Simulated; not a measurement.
# Co4As12, PBE: a self-consistent calculation at fixed positions

Program: an electronic-structure code (development build), plane waves with its own PAW datasets. The cell is strained, with displaced atoms. It was generated, and needn't be a real material.

## Input

Lengths are in Å, energies in eV and positions fractional. Keys for the starting density, mixing and convergence are left out.

```yaml
crystal:
  lattice:
    - [-3.846107, 3.811561, 3.976134]
    - [4.080323, -3.920962, 4.319751]
    - [3.80093, 3.875785, -4.085535]
  atoms:
    - { symbol: Co, position: [0.498101, 0.491727, 0.504703] }
    - { symbol: Co, position: [0.987801, 0.975095, 0.490932] }
    - { symbol: Co, position: [0.504246, 0.005968, 0.999767] }
    - { symbol: Co, position: [0.01153, 0.505567, 0.009751] }
    - { symbol: As, position: [0.487583, 0.158987, 0.347451] }
    - { symbol: As, position: [0.803105, 0.159475, 0.645235] }
    - { symbol: As, position: [0.499592, 0.839483, 0.651248] }
    - { symbol: As, position: [0.204563, 0.863067, 0.335254] }
    - { symbol: As, position: [0.325671, 0.487423, 0.132173] }
    - { symbol: As, position: [0.652548, 0.802461, 0.153685] }
    - { symbol: As, position: [0.661769, 0.493182, 0.849161] }
    - { symbol: As, position: [0.339472, 0.183506, 0.818612] }
    - { symbol: As, position: [0.159585, 0.34917, 0.499252] }
    - { symbol: As, position: [0.162131, 0.659341, 0.819285] }
    - { symbol: As, position: [0.856754, 0.674451, 0.508994] }
    - { symbol: As, position: [0.837974, 0.323338, 0.182683] }
kpoints:
  mp_grid: { grid: [3, 3, 4], shift: [0.5, 0.0, 0.0] }
magnetization:
  spin_polarized: false
scf:
  occupations: { method: fermi_dirac }
  lower_state_search: "off"
hamiltonian:
  pseudopotentials: { kind: paw }
  xc: pbe
basis:
  ecutwfc: 420
```

## Result

- Free energy: -78779.1822 eV per cell, -4923.6989 eV per atom (its zero depends on the PAW datasets)
- Energy extrapolated to zero smearing: -78779.1669 eV per cell
- Valence electrons: 248
- k-points at the start of the run: 19
- Spin: not polarised

Electrons near each atom are the smooth valence density's integral over a sphere (radii in Å: Co 1.39, As 1.40). The spheres may overlap, only waves up to 11 Å⁻¹ are summed, and the values aren't ionic charges.

| Atom | Electrons |
|---|---|
| Co 1 | 17.72 |
| Co 2 | 17.91 |
| Co 3 | 17.66 |
| Co 4 | 17.97 |
| As 5 | 14.57 |
| As 6 | 14.37 |
| As 7 | 14.35 |
| As 8 | 14.48 |
| As 9 | 14.57 |
| As 10 | 14.47 |
| As 11 | 14.54 |
| As 12 | 14.48 |
| As 13 | 14.40 |
| As 14 | 14.36 |
| As 15 | 14.39 |
| As 16 | 14.37 |

Long-wave Fourier components of the smooth valence density, as its integral over the cell times exp(-iG·r), in electrons:

| h k l | d, Å | Re | Im |
|---|---|---|---|
| 0 1 0 | 5.878 | -13.8 | -0.32 |
| 0 1 -1 | 5.711 | -19.0 | 3.03 |
| 1 0 0 | 5.559 | -16.7 | -2.57 |
| 1 0 -1 | 5.548 | -13.6 | 1.52 |
| 1 -1 0 | 5.528 | -16.0 | -1.53 |
| 0 0 1 | 5.470 | -15.6 | 0.38 |
| 1 1 -1 | 4.141 | -40.8 | -2.82 |
| 1 -1 -1 | 3.936 | -48.5 | 3.75 |
| 1 -1 1 | 3.842 | -45.2 | 4.30 |
| 0 2 -1 | 3.414 | -11.4 | -6.37 |
| 1 1 0 | 3.336 | -13.9 | 6.62 |
| 1 -2 0 | 3.315 | -13.5 | -8.25 |
| 1 1 -2 | 3.269 | -13.0 | 8.49 |
| 0 1 1 | 3.260 | -17.3 | -2.89 |

This state isn't known to be the ground state.
